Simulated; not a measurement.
# Pb2Sb2O4Cl2, PBE: a self-consistent calculation at fixed positions

Program: an electronic-structure code (development build), plane waves with its own PAW datasets. The cell is strained, with displaced atoms. It was generated, and needn't be a real material.

## Input

Lengths are in Å, energies in eV and positions fractional. Keys for the starting density, mixing and convergence are left out.

```yaml
crystal:
  lattice:
    - [5.67394, -0.049246, 0.003739]
    - [2.890782, -6.144169, 0.019313]
    - [-0.003636, 0.015522, -5.467232]
  atoms:
    - { symbol: Pb, position: [0.35575, 0.257597, 0.728465] }
    - { symbol: Pb, position: [0.614585, 0.766775, 0.239861] }
    - { symbol: Sb, position: [0.078012, 0.852719, 0.753797] }
    - { symbol: Sb, position: [0.894621, 0.179017, 0.228382] }
    - { symbol: O, position: [0.226724, 0.000136, 0.992787] }
    - { symbol: O, position: [0.773539, 0.001652, 0.513756] }
    - { symbol: O, position: [0.80161, 0.980658, 0.988488] }
    - { symbol: O, position: [0.220194, 0.002072, 0.517422] }
    - { symbol: Cl, position: [0.737189, 0.503589, 0.753648] }
    - { symbol: Cl, position: [0.255535, 0.48444, 0.23402] }
kpoints:
  mp_grid: { grid: [4, 3, 4], shift: [0.0, 0.5, 0.0] }
magnetization:
  spin_polarized: false
scf:
  occupations: { method: fermi_dirac }
  lower_state_search: "off"
hamiltonian:
  pseudopotentials: { kind: paw }
  xc: pbe
basis:
  ecutwfc: 420
```

## Result

- Free energy: -41212.6718 eV per cell, -4121.2672 eV per atom (its zero depends on the PAW datasets)
- Energy extrapolated to zero smearing: -41212.6718 eV per cell
- Valence electrons: 96
- k-points at the start of the run: 26
- Spin: not polarised

Electrons near each atom are the smooth valence density's integral over a sphere (radii in Å: Pb 1.40, Sb 1.40, O 0.95, Cl 1.28). The spheres may overlap, only waves up to 11 Å⁻¹ are summed, and the values aren't ionic charges.

| Atom | Electrons |
|---|---|
| Pb 1 | 11.78 |
| Pb 2 | 11.76 |
| Sb 3 | 13.61 |
| Sb 4 | 12.96 |
| O 5 | 5.69 |
| O 6 | 5.65 |
| O 7 | 5.76 |
| O 8 | 5.66 |
| Cl 9 | 6.19 |
| Cl 10 | 6.19 |

Long-wave Fourier components of the smooth valence density, as its integral over the cell times exp(-iG·r), in electrons:

| h k l | d, Å | Re | Im |
|---|---|---|---|
| 0 1 0 | 6.119 | 24.3 | -1.19 |
| 0 0 1 | 5.467 | 1.84 | 1.91 |
| 1 1 0 | 5.182 | 9.13 | -0.55 |
| 1 0 0 | 5.113 | 8.91 | 0.05 |
| 0 1 -1 | 4.088 | 0.20 | -0.51 |
| 0 1 1 | 4.065 | 0.28 | 3.43 |
| 1 1 -1 | 3.768 | 13.9 | -2.34 |
| 1 1 1 | 3.754 | -9.88 | -0.53 |
| 1 0 1 | 3.737 | 17.3 | 3.83 |
| 1 0 -1 | 3.732 | -12.8 | -0.95 |
| 1 2 0 | 3.340 | 15.3 | -0.72 |
| 1 -1 0 | 3.285 | 15.8 | 1.38 |
| 0 2 0 | 3.059 | 2.09 | 5.37 |
| 1 2 -1 | 2.857 | 33.1 | -4.18 |

This state isn't known to be the ground state.
